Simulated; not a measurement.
# LiRh3, HSE06: a self-consistent calculation at fixed positions

Program: an electronic-structure code (development build), plane waves with its own PAW datasets. The cell is a known structure type with other elements put in, then strained and with its atoms displaced. It was generated, and needn't be a real material.

## Input

Lengths are in Å, energies in eV and positions fractional. Keys for the starting density, mixing and convergence are left out.

```yaml
crystal:
  lattice:
    - [3.701458, 0.024893, -0.012913]
    - [0.024893, 3.806872, 0.025069]
    - [-0.012913, 0.025069, 3.702158]
  atoms:
    - { symbol: Li, position: [0.983878, 0.999207, 0.998409] }
    - { symbol: Rh, position: [0.997159, 0.499122, 0.495093] }
    - { symbol: Rh, position: [0.502816, 0.996144, 0.486287] }
    - { symbol: Rh, position: [0.510467, 0.506167, 0.998037] }
kpoints:
  mp_grid: { grid: [3, 3, 3], shift: [0, 0, 0] }
magnetization:
  spin_polarized: false
scf:
  occupations: { method: fermi_dirac, width: 0.026 }
hamiltonian:
  pseudopotentials: { kind: paw }
  xc: hse06
basis:
  ecutwfc: 420
```

## Result

The hybrid ran on the mesh above. Its free energy and density were then corrected to a 5×5×5 mesh, by adding the change that a PBE run showed between the two meshes.

- Free energy: -19418.8361 eV per cell, -4854.7090 eV per atom (its zero depends on the PAW datasets)
- Valence electrons: 54
- k-points at the start of the run: 14
- Spin: not polarised

Electrons near each atom are the smooth valence density's integral over a sphere (radii in Å: Li 1.40, Rh 1.40). The spheres may overlap, only waves up to 11 Å⁻¹ are summed, and the values aren't ionic charges.

| Atom | Electrons |
|---|---|
| Li 1 | 3.43 |
| Rh 2 | 16.43 |
| Rh 3 | 16.40 |
| Rh 4 | 16.44 |

Long-wave Fourier components of the smooth valence density, as its integral over the cell times exp(-iG·r), in electrons:

| h k l | d, Å | Re | Im |
|---|---|---|---|
| 0 1 0 | 3.806 | -10.4 | 0.74 |
| 0 0 1 | 3.702 | -10.2 | -1.28 |
| 1 0 0 | 3.701 | -10.2 | 1.48 |
| 0 1 1 | 2.672 | -7.79 | -0.43 |
| 1 1 0 | 2.671 | -7.90 | -1.11 |
| 0 1 -1 | 2.636 | -7.71 | 0.82 |
| 1 -1 0 | 2.636 | -7.73 | 0.20 |
| 1 0 -1 | 2.627 | -7.73 | 0.04 |
| 1 0 1 | 2.608 | -7.64 | 0.88 |
| 1 1 1 | 2.171 | 23.9 | 0.59 |
| 1 -1 -1 | 2.162 | 23.9 | -1.25 |
| 1 1 -1 | 2.162 | 23.8 | -1.37 |
| 1 -1 1 | 2.133 | 23.5 | 0.70 |
| 0 2 0 | 1.903 | 19.8 | -0.09 |

This state isn't known to be the ground state.
